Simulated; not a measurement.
# Ni2Be4, LDA with spin-orbit coupling: a self-consistent calculation at fixed positions

Program: an electronic-structure code (development build), plane waves with its own PAW datasets. The cell is a known structure type with other elements put in, at an estimated volume. It was generated, and needn't be a real material.

## Input

Lengths are in Å, energies in eV and positions fractional. Keys for the starting density, mixing and convergence are left out.

```yaml
crystal:
  lattice:
    - [2.6541352, 2.34102547, 0.0]
    - [2.6541352, -2.34102547, 0.0]
    - [-2.31653605, 0.0, -4.08469143]
  atoms:
    - { symbol: Ni, position: [0.0, 0.0, 0.0], spin: 2, spin_axis: [-0.49332, 0.0, -0.86985] }
    - { symbol: Ni, position: [0.5, 0.5, 0.5], spin: 2, spin_axis: [-0.49332, 0.0, -0.86985] }
    - { symbol: Be, position: [0.3139, 0.5837, 0.8363] }
    - { symbol: Be, position: [0.9163, 0.1861, 0.6637] }
    - { symbol: Be, position: [0.6861, 0.4163, 0.1637] }
    - { symbol: Be, position: [0.0837, 0.8139, 0.3363] }
kpoints:
  mp_grid: { grid: [6, 6, 5], shift: [0.5, 0.5, 0.0] }
magnetization:
  noncollinear: true
  spin_orbit: true
scf:
  occupations: { method: gaussian, width: 0.2101 }
hamiltonian:
  pseudopotentials: { kind: paw_fr }
  xc: lda
basis:
  ecutwfc: 420
```

## Result

- Free energy: -11892.7725 eV per cell, -1982.1288 eV per atom (its zero depends on the PAW datasets)
- Energy extrapolated to zero smearing: -11892.7474 eV per cell
- Valence electrons: 44
- k-points at the start of the run: 54
- Spin: spinor wavefunctions, with every site's spin moment under 0.01 μB

Electrons near each atom are the smooth valence density's integral over a sphere (radii in Å: Ni 1.38, Be 1.31). The spheres may overlap, only waves up to 11 Å⁻¹ are summed, and the values aren't ionic charges.

| Atom | Electrons |
|---|---|
| Ni 1 | 18.46 |
| Ni 2 | 18.46 |
| Be 3 | 3.27 |
| Be 4 | 3.27 |
| Be 5 | 3.27 |
| Be 6 | 3.27 |

Long-wave Fourier components of the smooth valence density, as its integral over the cell times exp(-iG·r), in electrons:

| h k l | d, Å | Re | Im |
|---|---|---|---|
| 0 1 0 | 3.288 | -0.73 | 0.00 |
| 1 0 0 | 3.288 | 0.73 | 0.00 |
| 0 1 -1 | 3.160 | 26.6 | 0.00 |
| 1 0 -1 | 3.160 | 26.6 | 0.00 |
| 1 -1 0 | 2.341 | 23.4 | 0.00 |
| 1 1 0 | 2.309 | 24.1 | 0.00 |
| 0 1 1 | 2.210 | 22.7 | 0.00 |
| 1 0 1 | 2.210 | 22.7 | 0.00 |
| 1 1 -2 | 2.141 | 22.2 | 0.00 |
| 0 1 -2 | 2.096 | 0.29 | 0.00 |
| 1 0 -2 | 2.096 | -0.29 | 0.00 |
| 0 0 2 | 2.042 | 21.0 | 0.00 |
| 1 -1 1 | 2.031 | -0.21 | 0.00 |
| 1 -1 -1 | 2.031 | 0.21 | 0.00 |

This state isn't known to be the ground state.
